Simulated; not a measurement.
# Pb8RuNd2, PBE: a self-consistent calculation at fixed positions

Program: an electronic-structure code (development build), plane waves with its own PAW datasets. The cell is a known structure type with other elements put in, then strained and with its atoms displaced. It was generated, and needn't be a real material.

## Input

Lengths are in Å, energies in eV and positions fractional. Keys for the starting density, mixing and convergence are left out.

```yaml
crystal:
  lattice:
    - [4.799701, -0.008977, 0.008231]
    - [-0.008977, 4.920477, 0.007463]
    - [0.021205, 0.019226, 12.606898]
  atoms:
    - { symbol: Pb, position: [0.998151, 0.494937, 0.884982] }
    - { symbol: Pb, position: [0.49044, 0.000842, 0.882332] }
    - { symbol: Pb, position: [0.002108, 0.504964, 0.115818] }
    - { symbol: Pb, position: [0.493669, 0.00219, 0.116008] }
    - { symbol: Pb, position: [0.997883, 0.497649, 0.499554] }
    - { symbol: Pb, position: [0.506569, 0.99468, 0.501394] }
    - { symbol: Ru, position: [0.990143, 0.00657, 0.000421] }
    - { symbol: Nd, position: [0.993606, 0.000767, 0.690566] }
    - { symbol: Nd, position: [0.003338, 0.000946, 0.306599] }
    - { symbol: Pb, position: [0.495938, 0.510553, 0.702442] }
    - { symbol: Pb, position: [0.506121, 0.506375, 0.29478] }
kpoints:
  mp_grid: { grid: [4, 4, 2], shift: [0.0, 0.0, 0.5] }
magnetization:
  spin_polarized: false
scf:
  occupations: { method: fermi_dirac }
  lower_state_search: "off"
hamiltonian:
  pseudopotentials: { kind: paw }
  xc: pbe
basis:
  ecutwfc: 420
```

## Result

- Free energy: -115790.7765 eV per cell, -10526.4342 eV per atom (its zero depends on the PAW datasets)
- Energy extrapolated to zero smearing: -115790.1381 eV per cell
- Valence electrons: 156
- k-points at the start of the run: 16
- Spin: not polarised

Electrons near each atom are the smooth valence density's integral over a sphere (radii in Å: Pb 1.40, Ru 1.40, Nd 1.40). The spheres may overlap, only waves up to 11 Å⁻¹ are summed, and the values aren't ionic charges.

| Atom | Electrons |
|---|---|
| Pb 1 | 12.12 |
| Pb 2 | 12.13 |
| Pb 3 | 12.13 |
| Pb 4 | 12.14 |
| Pb 5 | 12.04 |
| Pb 6 | 12.05 |
| Ru 7 | 15.15 |
| Nd 8 | 11.54 |
| Nd 9 | 11.53 |
| Pb 10 | 12.07 |
| Pb 11 | 12.08 |

Long-wave Fourier components of the smooth valence density, as its integral over the cell times exp(-iG·r), in electrons:

| h k l | d, Å | Re | Im |
|---|---|---|---|
| 0 0 1 | 12.607 | 11.5 | -0.06 |
| 0 0 2 | 6.303 | 6.34 | -0.86 |
| 0 1 0 | 4.920 | 12.0 | 0.48 |
| 1 0 0 | 4.800 | 11.7 | 0.64 |
| 0 1 1 | 4.588 | 11.8 | -0.95 |
| 0 1 -1 | 4.579 | 11.6 | -1.37 |
| 1 0 1 | 4.491 | 11.9 | -0.93 |
| 1 0 -1 | 4.481 | 11.8 | -0.36 |
| 0 0 3 | 4.202 | 0.97 | 0.81 |
| 0 1 2 | 3.884 | 15.1 | -1.32 |
| 0 1 -2 | 3.873 | 13.7 | -0.89 |
| 1 0 2 | 3.825 | 15.0 | 1.10 |
| 1 0 -2 | 3.812 | 15.0 | 0.75 |
| 1 -1 0 | 3.442 | -8.09 | 1.79 |

This state isn't known to be the ground state.
